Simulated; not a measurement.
# Pb2Ti2O6, PBE +U: a self-consistent calculation at fixed positions

Program: an electronic-structure code (development build), plane waves with its own PAW datasets. The cell matches entry 2107532 of the Crystallography Open Database, at 0.962 times its volume per atom.

## Input

Lengths are in Å, energies in eV and positions fractional. Keys for the starting density, mixing and convergence are left out.

```yaml
crystal:
  lattice:
    - [3.91701928, 0.0, 3.91701928]
    - [0.0, 3.91701928, 0.0]
    - [3.91701928, 0.0, -3.91701928]
  atoms:
    - { symbol: Pb, position: [0.0, 0.0, 0.0] }
    - { symbol: Pb, position: [0.5, 0.0, 0.5] }
    - { symbol: Ti, position: [0.0, 0.5, 0.5] }
    - { symbol: Ti, position: [0.5, 0.5, 0.0] }
    - { symbol: O, position: [0.25, 0.5, 0.75] }
    - { symbol: O, position: [0.75, 0.5, 0.25] }
    - { symbol: O, position: [0.0, 0.0, 0.5] }
    - { symbol: O, position: [0.5, 0.0, 0.0] }
    - { symbol: O, position: [0.25, 0.5, 0.25] }
    - { symbol: O, position: [0.75, 0.5, 0.75] }
kpoints:
  mp_grid: { grid: [3, 5, 3], shift: [0.5, 0.0, 0.5] }
magnetization:
  spin_polarized: false
scf:
  occupations: { method: fermi_dirac, width: 0.0125 }
hamiltonian:
  pseudopotentials: { kind: paw }
  xc: pbe
  hubbard:
    projectors: all-electron-ortho-atomic
    sites: [{ species: Ti, l: d, u_eff: 1.36 }]
basis:
  ecutwfc: 420
```

## Result

- Free energy: -32222.2086 eV per cell, -3222.2209 eV per atom (its zero depends on the PAW datasets)
- Energy extrapolated to zero smearing: -32222.2086 eV per cell
- Valence electrons: 88
- k-points at the start of the run: 9
- Spin: not polarised

Electrons near each atom are the smooth valence density's integral over a sphere (radii in Å: Pb 1.40, Ti 1.40, O 0.95). The spheres may overlap, only waves up to 11 Å⁻¹ are summed, and the values aren't ionic charges.

| Atom | Electrons |
|---|---|
| Pb 1 | 11.80 |
| Pb 2 | 11.80 |
| Ti 3 | 11.97 |
| Ti 4 | 11.97 |
| O 5 | 5.71 |
| O 6 | 5.71 |
| O 7 | 5.71 |
| O 8 | 5.71 |
| O 9 | 5.71 |
| O 10 | 5.71 |

Eigenvalues of the Hubbard occupation matrices (for one spin):

- Ti 3 3d: 0.18 0.18 0.18 0.29 0.29
- Ti 4 3d: 0.18 0.18 0.18 0.29 0.29

Long-wave Fourier components of the smooth valence density, as its integral over the cell times exp(-iG·r), in electrons:

| h k l | d, Å | Re | Im |
|---|---|---|---|
| 1 0 -1 | 3.917 | -8.68 | 0.00 |
| 0 1 0 | 3.917 | -8.68 | 0.00 |
| 1 0 1 | 3.917 | -8.68 | 0.00 |
| 0 0 2 | 2.770 | 18.5 | 0.00 |
| 1 1 -1 | 2.770 | 18.5 | 0.00 |
| 1 -1 -1 | 2.770 | 18.5 | 0.00 |
| 1 1 1 | 2.770 | 18.5 | 0.00 |
| 1 -1 1 | 2.770 | 18.5 | 0.00 |
| 2 0 0 | 2.770 | 18.5 | 0.00 |
| 0 1 2 | 2.261 | 20.8 | 0.00 |
| 0 1 -2 | 2.261 | 20.8 | 0.00 |
| 2 1 0 | 2.261 | 20.8 | 0.00 |
| 2 -1 0 | 2.261 | 20.8 | 0.00 |
| 2 0 -2 | 1.958 | 35.2 | 0.00 |

This state isn't known to be the ground state.
